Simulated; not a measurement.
# F6PdNa2, PBE: a self-consistent calculation at fixed positions

Program: an electronic-structure code (development build), plane waves with its own PAW datasets. The cell is a known structure type with other elements put in, at an estimated volume. It was generated, and needn't be a real material.

## Input

Lengths are in Å, energies in eV and positions fractional. Keys for the starting density, mixing and convergence are left out.

```yaml
crystal:
  lattice:
    - [5.349801, 0.0, 0.0]
    - [-2.6749, 4.633066, 0.0]
    - [0.0, 0.0, 4.367242]
  atoms:
    - { symbol: F, position: [0.15, 0.85, 0.24] }
    - { symbol: F, position: [0.15, 0.3, 0.24] }
    - { symbol: F, position: [0.7, 0.85, 0.24] }
    - { symbol: F, position: [0.85, 0.15, 0.76] }
    - { symbol: F, position: [0.3, 0.15, 0.76] }
    - { symbol: F, position: [0.85, 0.7, 0.76] }
    - { symbol: Pd, position: [0.0, 0.0, 0.0] }
    - { symbol: Na, position: [0.6667, 0.3333, 0.7] }
    - { symbol: Na, position: [0.3333, 0.6667, 0.3] }
kpoints:
  mp_grid: { grid: [4, 4, 4], shift: [0.0, 0.0, 0.5] }
magnetization:
  spin_polarized: false
scf:
  occupations: { method: fermi_dirac, width: 0.015 }
  lower_state_search: "off"
hamiltonian:
  pseudopotentials: { kind: paw }
  xc: pbe
basis:
  ecutwfc: 420
```

## Result

- Free energy: -14788.1812 eV per cell, -1643.1312 eV per atom (its zero depends on the PAW datasets)
- Energy extrapolated to zero smearing: -14788.1812 eV per cell
- Valence electrons: 78
- k-points at the start of the run: 20
- Spin: not polarised

Electrons near each atom are the smooth valence density's integral over a sphere (radii in Å: F 0.96, Pd 1.40, Na 1.40). The spheres may overlap, only waves up to 11 Å⁻¹ are summed, and the values aren't ionic charges.

| Atom | Electrons |
|---|---|
| F 1 | 6.92 |
| F 2 | 6.92 |
| F 3 | 6.92 |
| F 4 | 6.92 |
| F 5 | 6.92 |
| F 6 | 6.92 |
| Pd 7 | 20.69 |
| Na 8 | 10.69 |
| Na 9 | 10.69 |

Long-wave Fourier components of the smooth valence density, as its integral over the cell times exp(-iG·r), in electrons:

| h k l | d, Å | Re | Im |
|---|---|---|---|
| 0 1 0 | 4.633 | 17.8 | 0.00 |
| 1 0 0 | 4.633 | 17.8 | 0.00 |
| 1 -1 0 | 4.633 | 17.8 | 0.00 |
| 0 0 1 | 4.367 | 11.8 | 0.00 |
| 0 1 1 | 3.178 | 33.4 | 0.00 |
| 0 1 -1 | 3.178 | -4.42 | 0.00 |
| 1 0 1 | 3.178 | -4.42 | 0.00 |
| 1 0 -1 | 3.178 | 33.4 | 0.00 |
| 1 -1 1 | 3.178 | 33.4 | 0.00 |
| 1 -1 -1 | 3.178 | -4.42 | 0.00 |
| 1 1 0 | 2.675 | 13.6 | 0.00 |
| 1 -2 0 | 2.675 | 13.6 | 0.00 |
| 2 -1 0 | 2.675 | 13.6 | 0.00 |
| 0 2 0 | 2.317 | -10.2 | 0.00 |

This state isn't known to be the ground state.
